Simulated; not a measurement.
# In4Na4, PBE with spin-orbit coupling: a self-consistent calculation at fixed positions

Program: an electronic-structure code (development build), plane waves with its own PAW datasets. The cell is strained, with displaced atoms. It was generated, and needn't be a real material.

## Input

Lengths are in Å, energies in eV and positions fractional. Keys for the starting density, mixing and convergence are left out.

```yaml
crystal:
  lattice:
    - [-3.730049, -0.008016, 3.834098]
    - [3.745472, 0.121582, 3.849521]
    - [0.129598, 7.202515, 0.113567]
  atoms:
    - { symbol: In, position: [0.002909, 0.965235, 0.496039] }
    - { symbol: In, position: [0.520184, 0.493187, 0.038962] }
    - { symbol: In, position: [0.994871, 0.49691, 0.75128] }
    - { symbol: In, position: [0.509452, 0.012342, 0.266123] }
    - { symbol: Na, position: [0.966836, 0.972566, 0.992787] }
    - { symbol: Na, position: [0.54614, 0.513448, 0.517577] }
    - { symbol: Na, position: [0.985918, 0.537305, 0.282331] }
    - { symbol: Na, position: [0.51121, 0.01413, 0.752891] }
kpoints:
  mp_grid: { grid: [4, 4, 3], shift: [0.0, 0.5, 0.5] }
magnetization:
  noncollinear: true
  spin_orbit: true
scf:
  occupations: { method: fermi_dirac }
hamiltonian:
  pseudopotentials: { kind: paw_fr }
  xc: pbe
basis:
  ecutwfc: 420
```

## Result

- Free energy: -28345.6115 eV per cell, -3543.2014 eV per atom (its zero depends on the PAW datasets)
- Energy extrapolated to zero smearing: -28345.5748 eV per cell
- Valence electrons: 88
- k-points at the start of the run: 24
- Spin: spinor wavefunctions, with every site's spin moment under 0.01 μB

Electrons near each atom are the smooth valence density's integral over a sphere (radii in Å: In 1.40, Na 1.40). The spheres may overlap, only waves up to 11 Å⁻¹ are summed, and the values aren't ionic charges.

| Atom | Electrons |
|---|---|
| In 1 | 11.44 |
| In 2 | 11.40 |
| In 3 | 11.41 |
| In 4 | 11.42 |
| Na 5 | 8.28 |
| Na 6 | 8.32 |
| Na 7 | 8.33 |
| Na 8 | 8.27 |

Long-wave Fourier components of the smooth valence density, as its integral over the cell times exp(-iG·r), in electrons:

| h k l | d, Å | Re | Im |
|---|---|---|---|
| 0 0 1 | 7.197 | -2.92 | -1.58 |
| 0 1 0 | 5.364 | -0.19 | 4.00 |
| 1 0 0 | 5.347 | 0.27 | 7.30 |
| 0 1 1 | 4.400 | -2.12 | -5.50 |
| 1 0 -1 | 4.300 | -5.60 | -5.66 |
| 1 0 1 | 4.284 | -4.83 | 6.83 |
| 0 1 -1 | 4.208 | -5.15 | 0.95 |
| 1 1 0 | 3.840 | -0.98 | 4.04 |
| 1 -1 0 | 3.736 | -0.15 | -7.48 |
| 0 0 2 | 3.598 | -0.47 | 0.38 |
| 1 1 1 | 3.432 | 3.47 | 1.00 |
| 1 -1 -1 | 3.365 | 4.34 | 4.37 |
| 1 1 -1 | 3.346 | 0.45 | 3.89 |
| 1 -1 1 | 3.269 | -0.29 | 1.06 |

This state isn't known to be the ground state.
